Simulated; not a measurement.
# AlH3, a composed functional: a self-consistent calculation at fixed positions

Program: an electronic-structure code (development build), plane waves with its own PAW datasets. The system is an isolated atom, molecule or cluster in a periodic box.

## Input

Lengths are in Å, energies in eV and positions fractional. Keys for the starting density, mixing and convergence are left out.

```yaml
crystal:
  lattice:
    - [12.469906, 0.0, 0.0]
    - [0.0, 12.10567, 0.0]
    - [0.0, 0.0, 11.59443]
  atoms:
    - { symbol: Al, position: [0.480248841, 0.496183211, 0.515008242] }
    - { symbol: H, position: [0.449942628, 0.414963325, 0.433260554] }
    - { symbol: H, position: [0.597157444, 0.519957698, 0.552893787] }
    - { symbol: H, position: [0.402842556, 0.585036675, 0.566739446] }
kpoints:
  mp_grid: { grid: [1, 1, 1], shift: [0.0, 0.0, 0.0] }
magnetization:
  spin_polarized: false
scf:
  occupations: { method: fermi_dirac }
  lower_state_search: "off"
hamiltonian:
  pseudopotentials: { kind: paw }
  xc: { exchange: r2scan, correlation: pbe }
basis:
  ecutwfc: 500
```

## Result

- Free energy: -586.9257 eV per cell, -146.7314 eV per atom (its zero depends on the PAW datasets)
- Energy extrapolated to zero smearing: -586.9257 eV per cell
- Valence electrons: 6
- k-points at the start of the run: 1
- Spin: not polarised

Electrons near each atom are the smooth valence density's integral over a sphere (radii in Å: Al 1.40, H 0.66). The spheres may overlap, only waves up to 11 Å⁻¹ are summed, and the values aren't ionic charges.

| Atom | Electrons |
|---|---|
| Al 1 | 2.51 |
| H 2 | 0.77 |
| H 3 | 0.71 |
| H 4 | 0.71 |

Long-wave Fourier components of the smooth valence density, as its integral over the cell times exp(-iG·r), in electrons:

| h k l | d, Å | Re | Im |
|---|---|---|---|
| 1 0 0 | 12.470 | -5.17 | -0.62 |
| 0 1 0 | 12.106 | -5.35 | 0.12 |
| 0 0 1 | 11.594 | -5.41 | 0.59 |
| 1 1 0 | 8.686 | 4.70 | 0.44 |
| 1 -1 0 | 8.686 | 4.53 | 0.47 |
| 1 0 1 | 8.491 | 4.58 | 0.11 |
| 1 0 -1 | 8.491 | 4.75 | 0.97 |
| 0 1 1 | 8.373 | 4.24 | -0.67 |
| 0 1 -1 | 8.373 | 5.41 | 0.46 |
| 1 1 1 | 6.952 | -3.64 | 0.23 |
| 1 1 -1 | 6.952 | -4.84 | -0.99 |
| 1 -1 1 | 6.952 | -4.50 | -0.17 |
| 1 -1 -1 | 6.952 | -3.68 | -0.62 |
| 2 0 0 | 6.235 | 3.16 | 1.02 |

This state isn't known to be the ground state.
